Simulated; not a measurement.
# K2Sm2Te4, PBE: a self-consistent calculation at fixed positions

Program: an electronic-structure code (development build), plane waves with its own PAW datasets. The cell is a known structure type with other elements put in, at an estimated volume. It was generated, and needn't be a real material.

## Input

Lengths are in Å, energies in eV and positions fractional. Keys for the starting density, mixing and convergence are left out.

```yaml
crystal:
  lattice:
    - [2.17481121, 1.25562616, 7.96425868]
    - [-2.17481121, 3.76687949, 0.0]
    - [2.17481121, 6.27813281, -7.96425868]
  atoms:
    - { symbol: K, position: [0.0, 0.0, 0.0], spin: 0.0 }
    - { symbol: K, position: [0.5, 0.0, 0.5], spin: 0.0 }
    - { symbol: Sm, position: [0.0, 0.5, 0.5], spin: 5.0 }
    - { symbol: Sm, position: [0.5, 0.5, 0.0], spin: 5.0 }
    - { symbol: Te, position: [0.46752, 0.23376, 0.76624], spin: 0.0 }
    - { symbol: Te, position: [0.96752, 0.23376, 0.26624], spin: 0.0 }
    - { symbol: Te, position: [0.03248, 0.76624, 0.73376], spin: 0.0 }
    - { symbol: Te, position: [0.53248, 0.76624, 0.23376], spin: 0.0 }
kpoints:
  mp_grid: { grid: [3, 5, 3], shift: [0.5, 0.0, 0.0] }
magnetization:
  spin_polarized: true
scf:
  occupations: { method: methfessel_paxton, width: 0.0157 }
hamiltonian:
  pseudopotentials: { kind: paw }
  xc: pbe
basis:
  ecutwfc: 420
```

## Result

- Free energy: -47493.7815 eV per cell, -5936.7227 eV per atom (its zero depends on the PAW datasets)
- Energy extrapolated to zero smearing: -47493.7814 eV per cell
- Valence electrons: 114
- k-points at the start of the run: 23 (the crystal's symmetry wasn't imposed)
- Spin: collinear
- Total spin moment of the cell: about 10.0 μB

Electrons near each atom are the smooth valence density's integral over a sphere (radii in Å: K 1.40, Sm 1.40, Te 1.40). The spheres may overlap, only waves up to 11 Å⁻¹ are summed, and the values aren't ionic charges. The spin moments are the program's own, from other spheres that don't overlap.

| Atom | Electrons | Spin moment, μB |
|---|---|---|
| K 1 | 7.85 | -0.01 |
| K 2 | 7.85 | -0.01 |
| Sm 3 | 13.81 | 5.33 |
| Sm 4 | 13.82 | 5.34 |
| Te 5 | 14.29 | -0.14 |
| Te 6 | 14.29 | -0.13 |
| Te 7 | 14.29 | -0.13 |
| Te 8 | 14.29 | -0.14 |

Long-wave Fourier components of the smooth valence density, as its integral over the cell times exp(-iG·r), in electrons:

| h k l | d, Å | Re | Im |
|---|---|---|---|
| 1 0 -1 | 7.964 | -30.4 | 0.00 |
| 2 0 -2 | 3.982 | -4.03 | 0.00 |
| 0 1 0 | 3.721 | -4.25 | 0.00 |
| 1 0 1 | 3.721 | -4.26 | 0.00 |
| 0 1 2 | 3.721 | -4.26 | 0.00 |
| 1 -1 -1 | 3.592 | -10.7 | 0.00 |
| 0 0 2 | 3.592 | -10.8 | 0.00 |
| 1 1 1 | 3.592 | -10.7 | 0.00 |
| 1 1 -1 | 3.186 | 65.5 | 0.00 |
| 2 0 0 | 3.186 | 65.5 | 0.00 |
| 1 -1 -3 | 3.186 | 65.5 | 0.00 |
| 2 -1 -2 | 2.958 | 11.0 | 0.00 |
| 1 0 -3 | 2.958 | 11.0 | 0.00 |
| 2 1 0 | 2.958 | 11.0 | 0.00 |

This state isn't known to be the ground state. An open f shell has many self-consistent states, and a run often ends in a higher one.
